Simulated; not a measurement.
# Sc4Cu4O4, r2SCAN: a self-consistent calculation at fixed positions

Program: an electronic-structure code (development build), plane waves with its own PAW datasets. The cell is a known structure type with other elements put in, then strained and with its atoms displaced. It was generated, and needn't be a real material.

## Input

Lengths are in Å, energies in eV and positions fractional. Keys for the starting density, mixing and convergence are left out.

```yaml
crystal:
  lattice:
    - [0.008832, -0.009951, 4.839844]
    - [4.124866, -4.142026, 2.435953]
    - [4.128691, 4.154683, -2.420877]
  atoms:
    - { symbol: Sc, position: [0.277254, 0.223567, 0.189572] }
    - { symbol: Sc, position: [0.511718, 0.186424, 0.852534] }
    - { symbol: Sc, position: [0.266036, 0.814757, 0.766301] }
    - { symbol: Sc, position: [0.932, 0.807358, 0.184825] }
    - { symbol: Cu, position: [0.898052, 0.219056, 0.524558] }
    - { symbol: Cu, position: [0.823062, 0.53535, 0.743664] }
    - { symbol: Cu, position: [0.616569, 0.806163, 0.516769] }
    - { symbol: Cu, position: [0.563383, 0.470684, 0.183233] }
    - { symbol: O, position: [0.763463, 0.181002, 0.21104] }
    - { symbol: O, position: [0.08586, 0.139556, 0.835763] }
    - { symbol: O, position: [0.702729, 0.799692, 0.772754] }
    - { symbol: O, position: [0.425686, 0.830089, 0.156568] }
kpoints:
  mp_grid: { grid: [4, 3, 3], shift: [0.0, 0.5, 0.0] }
magnetization:
  spin_polarized: false
scf:
  occupations: { method: fermi_dirac }
  lower_state_search: "off"
hamiltonian:
  pseudopotentials: { kind: paw }
  xc: r2scan
basis:
  ecutwfc: 500
```

## Result

- Free energy: -37361.6692 eV per cell, -3113.4724 eV per atom (its zero depends on the PAW datasets)
- Energy extrapolated to zero smearing: -37361.5779 eV per cell
- Valence electrons: 144
- k-points at the start of the run: 19
- Spin: not polarised

Electrons near each atom are the smooth valence density's integral over a sphere (radii in Å: Sc 1.40, Cu 1.40, O 0.95). The spheres may overlap, only waves up to 11 Å⁻¹ are summed, and the values aren't ionic charges.

| Atom | Electrons |
|---|---|
| Sc 1 | 9.67 |
| Sc 2 | 9.79 |
| Sc 3 | 9.98 |
| Sc 4 | 9.50 |
| Cu 5 | 19.28 |
| Cu 6 | 20.22 |
| Cu 7 | 20.35 |
| Cu 8 | 19.39 |
| O 9 | 5.90 |
| O 10 | 5.81 |
| O 11 | 6.35 |
| O 12 | 5.67 |

Long-wave Fourier components of the smooth valence density, as its integral over the cell times exp(-iG·r), in electrons:

| h k l | d, Å | Re | Im |
|---|---|---|---|
| 0 0 1 | 5.857 | -6.89 | 5.84 |
| 0 1 0 | 5.839 | -2.92 | 0.21 |
| 1 1 -1 | 4.187 | -12.9 | 40.5 |
| 1 1 0 | 4.182 | -0.42 | -31.5 |
| 1 0 0 | 4.172 | -11.1 | 34.7 |
| 1 0 -1 | 4.168 | -2.33 | -36.3 |
| 0 1 -1 | 4.143 | 2.27 | -6.18 |
| 0 1 1 | 4.127 | -16.6 | -2.52 |
| 1 2 -1 | 2.946 | 3.75 | -0.92 |
| 1 1 -2 | 2.946 | 5.17 | 5.86 |
| 1 2 0 | 2.941 | -3.37 | -14.3 |
| 1 1 1 | 2.941 | 21.9 | -2.46 |
| 1 0 1 | 2.940 | -16.2 | -4.43 |
| 1 0 -2 | 2.937 | -6.37 | -1.51 |

This state isn't known to be the ground state.
